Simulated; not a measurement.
# LuO3Ti, a composed functional: a self-consistent calculation at fixed positions

Program: an electronic-structure code (development build), plane waves with its own PAW datasets. The cell is a known structure type with other elements put in, at an estimated volume. It was generated, and needn't be a real material.

## Input

Lengths are in Å, energies in eV and positions fractional. Keys for the starting density, mixing and convergence are left out.

```yaml
crystal:
  lattice:
    - [3.84695805, 0.0, 0.0]
    - [0.0, 3.84695805, 0.0]
    - [0.0, 0.0, 3.84695805]
  atoms:
    - { symbol: Lu, position: [0.0, 0.0, 0.0] }
    - { symbol: O, position: [0.5, 0.5, 0.0] }
    - { symbol: O, position: [0.0, 0.5, 0.5] }
    - { symbol: O, position: [0.5, 0.0, 0.5] }
    - { symbol: Ti, position: [0.5, 0.5, 0.5], spin: 1.0 }
kpoints:
  mp_grid: { grid: [5, 5, 5], shift: [0, 0, 0] }
magnetization:
  spin_polarized: true
scf:
  occupations: { method: fermi_dirac }
hamiltonian:
  pseudopotentials: { kind: paw }
  xc: { preset: r2scan0, exx: 0.31 }
basis:
  ecutwfc: 500
```

## Result

- Free energy: -18952.5563 eV per cell, -3790.5113 eV per atom (its zero depends on the PAW datasets)
- Energy extrapolated to zero smearing: -18952.5560 eV per cell
- Valence electrons: 55
- k-points at the start of the run: 10
- Spin: collinear
- Total spin moment of the cell: about 1.0 μB

Electrons near each atom are the smooth valence density's integral over a sphere (radii in Å: Lu 1.40, O 0.95, Ti 1.40). The spheres may overlap, only waves up to 11 Å⁻¹ are summed, and the values aren't ionic charges. The spin moments are the program's own, from other spheres that don't overlap.

| Atom | Electrons | Spin moment, μB |
|---|---|---|
| Lu 1 | 22.46 | 0.02 |
| O 2 | 5.84 | 0.00 |
| O 3 | 5.84 | 0.00 |
| O 4 | 5.84 | 0.03 |
| Ti 5 | 12.49 | 0.66 |

Long-wave Fourier components of the smooth valence density, as the integral over the cell of the density times exp(-iG·r), in electrons:

| h k l | d, Å | Re | Im |
|---|---|---|---|
| 0 0 1 | 3.847 | 5.45 | 0.00 |
| 0 1 0 | 3.847 | 5.54 | 0.00 |
| 1 0 0 | 3.847 | 5.45 | 0.00 |
| 0 1 1 | 2.720 | 18.5 | 0.00 |
| 0 1 -1 | 2.720 | 18.5 | 0.00 |
| 1 0 1 | 2.720 | 18.4 | 0.00 |
| 1 0 -1 | 2.720 | 18.7 | 0.00 |
| 1 1 0 | 2.720 | 18.5 | 0.00 |
| 1 -1 0 | 2.720 | 18.5 | 0.00 |
| 1 1 1 | 2.221 | 19.0 | 0.00 |
| 1 1 -1 | 2.221 | 18.9 | 0.00 |
| 1 -1 1 | 2.221 | 19.0 | 0.00 |
| 1 -1 -1 | 2.221 | 18.9 | 0.00 |
| 0 0 2 | 1.923 | 25.4 | 0.00 |

This state isn't known to be the ground state. A hybrid can settle in a wrong state on a partly filled d or f shell, so these values are doubtful.
